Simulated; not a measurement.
# Sn2Y2Au2, r2SCAN: a self-consistent calculation at fixed positions

Program: an electronic-structure code (development build), plane waves with its own PAW datasets. The cell is strained, with displaced atoms. It was generated, and needn't be a real material.

## Input

Lengths are in Å, energies in eV and positions fractional. Keys for the starting density, mixing and convergence are left out.

```yaml
crystal:
  lattice:
    - [2.299153, 4.018174, -0.022139]
    - [-2.236685, 3.982108, -0.042184]
    - [0.03188, -0.059064, 7.17423]
  atoms:
    - { symbol: Sn, position: [0.663851, 0.677125, 0.47326] }
    - { symbol: Sn, position: [0.343665, 0.333644, 0.986123] }
    - { symbol: "Y", position: [0.022409, 0.99377, 0.24497] }
    - { symbol: "Y", position: [0.000353, 0.015362, 0.748355] }
    - { symbol: Au, position: [0.655318, 0.661107, 0.062987] }
    - { symbol: Au, position: [0.325765, 0.33827, 0.563509] }
kpoints:
  mp_grid: { grid: [5, 5, 3], shift: [0.0, 0.0, 0.0] }
magnetization:
  spin_polarized: false
scf:
  occupations: { method: methfessel_paxton, width: 0.1125 }
  lower_state_search: "off"
hamiltonian:
  pseudopotentials: { kind: paw }
  xc: r2scan
basis:
  ecutwfc: 500
```

## Result

- Free energy: -46128.7826 eV per cell, -7688.1304 eV per atom (its zero depends on the PAW datasets)
- Energy extrapolated to zero smearing: -46128.7823 eV per cell
- Valence electrons: 88
- k-points at the start of the run: 38
- Spin: not polarised

Electrons near each atom are the smooth valence density's integral over a sphere (radii in Å: Sn 1.40, Y 1.40, Au 1.40). The spheres may overlap, only waves up to 11 Å⁻¹ are summed, and the values aren't ionic charges.

| Atom | Electrons |
|---|---|
| Sn 1 | 12.51 |
| Sn 2 | 12.52 |
| Y 3 | 8.94 |
| Y 4 | 8.89 |
| Au 5 | 18.12 |
| Au 6 | 18.08 |

Long-wave Fourier components of the smooth valence density, as the integral over the cell of the density times exp(-iG·r), in electrons:

| h k l | d, Å | Re | Im |
|---|---|---|---|
| 0 0 1 | 7.173 | 0.34 | -0.95 |
| 1 1 0 | 3.999 | -9.37 | -1.64 |
| 1 0 0 | 3.972 | -11.7 | -1.62 |
| 0 1 0 | 3.919 | -10.9 | -0.11 |
| 0 0 2 | 3.587 | 24.4 | -15.0 |
| 1 1 -1 | 3.518 | 13.5 | -5.63 |
| 1 0 -1 | 3.475 | -11.5 | 4.54 |
| 1 0 1 | 3.475 | 8.39 | 6.35 |
| 1 1 1 | 3.469 | -8.80 | -5.81 |
| 0 1 -1 | 3.462 | -12.1 | 4.34 |
| 0 1 1 | 3.416 | 11.0 | 4.79 |
| 1 1 -2 | 2.692 | -23.3 | -3.49 |
| 0 1 -2 | 2.667 | -22.2 | -5.49 |
| 1 0 -2 | 2.662 | -22.3 | -5.03 |

This state isn't known to be the ground state.
